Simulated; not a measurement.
# Au2Cr2S4, r2SCAN: a self-consistent calculation at fixed positions

Program: an electronic-structure code (development build), plane waves with its own PAW datasets. The cell is strained, with displaced atoms. It was generated, and needn't be a real material.

## Input

Lengths are in Å, energies in eV and positions fractional. Keys for the starting density, mixing and convergence are left out.

```yaml
crystal:
  lattice:
    - [5.199512, 3.050635, 0.09436]
    - [-1.670671, 2.942381, 0.017097]
    - [1.812538, 1.103258, 7.145937]
  atoms:
    - { symbol: Au, position: [0.16252, 0.010776, 0.514326], spin: 0.0 }
    - { symbol: Au, position: [0.668086, 0.52397, 0.488308], spin: 0.0 }
    - { symbol: Cr, position: [0.177345, 0.491203, 0.01847], spin: 3.0 }
    - { symbol: Cr, position: [0.685531, 0.993082, 0.010015], spin: 3.0 }
    - { symbol: S, position: [0.072229, 0.995586, 0.815934], spin: 0.0 }
    - { symbol: S, position: [0.552969, 0.464202, 0.832649], spin: 0.0 }
    - { symbol: S, position: [0.255171, 0.028919, 0.183063], spin: 0.0 }
    - { symbol: S, position: [0.755003, 0.518362, 0.194488], spin: 0.0 }
kpoints:
  mp_grid: { grid: [3, 5, 3], shift: [0.5, 0.0, 0.5] }
magnetization:
  spin_polarized: true
scf:
  occupations: { method: fermi_dirac, width: 0.016 }
hamiltonian:
  pseudopotentials: { kind: paw }
  xc: r2scan
basis:
  ecutwfc: 500
```

## Result

- Free energy: -36720.3463 eV per cell, -4590.0433 eV per atom (its zero depends on the PAW datasets)
- Energy extrapolated to zero smearing: -36720.3463 eV per cell
- Valence electrons: 90
- k-points at the start of the run: 23
- Spin: collinear
- Total spin moment of the cell: about 6.0 μB

Electrons near each atom are the smooth valence density's integral over a sphere (radii in Å: Au 1.40, Cr 1.40, S 1.32). The spheres may overlap, only waves up to 11 Å⁻¹ are summed, and the values aren't ionic charges. The spin moments are the program's own, from other spheres that don't overlap.

| Atom | Electrons | Spin moment, μB |
|---|---|---|
| Au 1 | 18.01 | 0.00 |
| Au 2 | 18.02 | 0.00 |
| Cr 3 | 13.74 | 2.45 |
| Cr 4 | 13.56 | 2.59 |
| S 5 | 5.72 | -0.01 |
| S 6 | 5.54 | -0.03 |
| S 7 | 5.69 | -0.03 |
| S 8 | 5.89 | -0.02 |

Long-wave Fourier components of the smooth valence density, as its integral over the cell times exp(-iG·r), in electrons:

| h k l | d, Å | Re | Im |
|---|---|---|---|
| 0 0 1 | 7.112 | -0.40 | -2.33 |
| 1 0 0 | 5.752 | 0.85 | 0.01 |
| 1 0 1 | 5.318 | 1.93 | 0.67 |
| 1 0 -1 | 3.933 | -2.41 | -1.21 |
| 0 0 2 | 3.556 | 37.9 | -3.36 |
| 1 0 2 | 3.535 | -4.60 | -2.48 |
| 0 1 0 | 3.383 | 0.16 | 0.11 |
| 0 1 1 | 3.067 | 0.37 | 1.28 |
| 0 1 -1 | 3.044 | -0.57 | -4.18 |
| 2 0 1 | 2.996 | 1.36 | 13.9 |
| 1 1 0 | 2.930 | 4.73 | -10.7 |
| 1 -1 0 | 2.902 | 11.6 | -8.51 |
| 1 1 1 | 2.877 | -17.5 | 40.0 |
| 2 0 0 | 2.876 | -24.2 | -36.5 |

This state isn't known to be the ground state.
